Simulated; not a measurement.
# TeO2Li2, HSE06: a self-consistent calculation at fixed positions

Program: an electronic-structure code (development build), plane waves with its own PAW datasets. The cell is a known structure type with other elements put in, then strained and with its atoms displaced. It was generated, and needn't be a real material.

## Input

Lengths are in Å, energies in eV and positions fractional. Keys for the starting density, mixing and convergence are left out.

```yaml
crystal:
  lattice:
    - [-0.005817, 3.464972, -0.027261]
    - [3.51244, -0.005817, 0.010018]
    - [1.737462, 1.772705, -5.498232]
  atoms:
    - { symbol: Te, position: [0.00998, 0.980544, 0.006959] }
    - { symbol: O, position: [0.264655, 0.812751, 0.47596] }
    - { symbol: O, position: [0.683015, 0.219826, 0.529579] }
    - { symbol: Li, position: [0.361231, 0.342962, 0.321866] }
    - { symbol: Li, position: [0.656671, 0.641415, 0.705814] }
kpoints:
  mp_grid: { grid: [4, 4, 2], shift: [0, 0, 0] }
magnetization:
  spin_polarized: false
scf:
  occupations: { method: cold, width: 0.1421 }
hamiltonian:
  pseudopotentials: { kind: paw }
  xc: hse06
basis:
  ecutwfc: 420
```

## Result

The hybrid ran on the mesh above. Its free energy and density were then corrected to a 6×5×4 mesh, by adding the change that a PBE run showed between the two meshes.

- Free energy: -8523.6045 eV per cell, -1704.7209 eV per atom (its zero depends on the PAW datasets)
- Valence electrons: 34
- k-points at the start of the run: 20
- Spin: not polarised

Electrons near each atom are the smooth valence density's integral over a sphere (radii in Å: Te 1.40, O 0.95, Li 1.40). The spheres may overlap, only waves up to 11 Å⁻¹ are summed, and the values aren't ionic charges.

| Atom | Electrons |
|---|---|
| Te 1 | 13.83 |
| O 2 | 5.40 |
| O 3 | 5.41 |
| Li 4 | 3.80 |
| Li 5 | 3.24 |

Long-wave Fourier components of the smooth valence density, as its integral over the cell times exp(-iG·r), in electrons:

| h k l | d, Å | Re | Im |
|---|---|---|---|
| 0 0 1 | 5.489 | 0.39 | -0.24 |
| 0 1 0 | 3.351 | 10.5 | 0.82 |
| 0 1 1 | 3.340 | 6.84 | 1.04 |
| 1 0 1 | 3.319 | 8.73 | -0.62 |
| 1 0 0 | 3.289 | 5.27 | -0.89 |
| 0 0 2 | 2.744 | 13.8 | -0.55 |
| 0 1 -1 | 2.541 | 7.71 | 2.10 |
| 1 0 2 | 2.536 | 11.7 | -1.93 |
| 0 1 2 | 2.527 | 10.9 | -0.08 |
| 1 0 -1 | 2.496 | 14.2 | 0.48 |
| 1 -1 0 | 2.471 | 3.67 | -3.74 |
| 1 1 1 | 2.463 | 3.75 | -0.53 |
| 1 -1 1 | 2.266 | 11.9 | 0.31 |
| 1 1 2 | 2.253 | 12.4 | 0.23 |

This state isn't known to be the ground state.
